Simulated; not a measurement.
# F3RbCa, PBE: a self-consistent calculation at fixed positions

Program: an electronic-structure code (development build), plane waves with its own PAW datasets. The cell is strained, with displaced atoms. It was generated, and needn't be a real material.

## Input

Lengths are in Å, energies in eV and positions fractional. Keys for the starting density, mixing and convergence are left out.

```yaml
crystal:
  lattice:
    - [4.485466, 0.008274, -0.001949]
    - [0.008274, 4.490689, 0.007299]
    - [-0.001949, 0.007299, 4.498193]
  atoms:
    - { symbol: F, position: [0.991124, 0.496994, 0.493346] }
    - { symbol: F, position: [0.507407, 0.99398, 0.491704] }
    - { symbol: F, position: [0.514604, 0.507991, 0.002131] }
    - { symbol: Rb, position: [0.99449, 0.996234, 0.009586] }
    - { symbol: Ca, position: [0.506234, 0.502953, 0.503775] }
kpoints:
  mp_grid: { grid: [4, 4, 4], shift: [0.0, 0.0, 0.0] }
magnetization:
  spin_polarized: false
scf:
  occupations: { method: fermi_dirac }
  lower_state_search: "off"
hamiltonian:
  pseudopotentials: { kind: paw }
  xc: pbe
basis:
  ecutwfc: 420
```

## Result

- Free energy: -7518.2020 eV per cell, -1503.6404 eV per atom (its zero depends on the PAW datasets)
- Energy extrapolated to zero smearing: -7518.2020 eV per cell
- Valence electrons: 40
- k-points at the start of the run: 36
- Spin: not polarised

Electrons near each atom are the smooth valence density's integral over a sphere (radii in Å: F 0.96, Rb 1.40, Ca 1.40). The spheres may overlap, only waves up to 11 Å⁻¹ are summed, and the values aren't ionic charges.

| Atom | Electrons |
|---|---|
| F 1 | 6.71 |
| F 2 | 6.71 |
| F 3 | 6.71 |
| Rb 4 | 7.45 |
| Ca 5 | 8.68 |

Long-wave Fourier components of the smooth valence density, as the integral over the cell of the density times exp(-iG·r), in electrons:

| h k l | d, Å | Re | Im |
|---|---|---|---|
| 0 0 1 | 4.498 | -7.67 | -0.89 |
| 0 1 0 | 4.491 | -7.67 | 0.73 |
| 1 0 0 | 4.485 | -7.64 | 1.76 |
| 0 1 1 | 3.183 | 4.70 | -0.22 |
| 1 1 0 | 3.179 | 4.62 | -1.28 |
| 1 0 -1 | 3.178 | 4.64 | 0.14 |
| 1 0 1 | 3.175 | 4.71 | -0.41 |
| 0 1 -1 | 3.173 | 4.65 | 0.57 |
| 1 -1 0 | 3.168 | 4.67 | -0.04 |
| 1 1 1 | 2.598 | 13.5 | 0.42 |
| 1 1 -1 | 2.594 | 13.5 | -0.23 |
| 1 -1 -1 | 2.594 | 13.5 | -0.64 |
| 1 -1 1 | 2.586 | 13.5 | 0.01 |
| 0 0 2 | 2.249 | 20.3 | 0.22 |

This state isn't known to be the ground state.
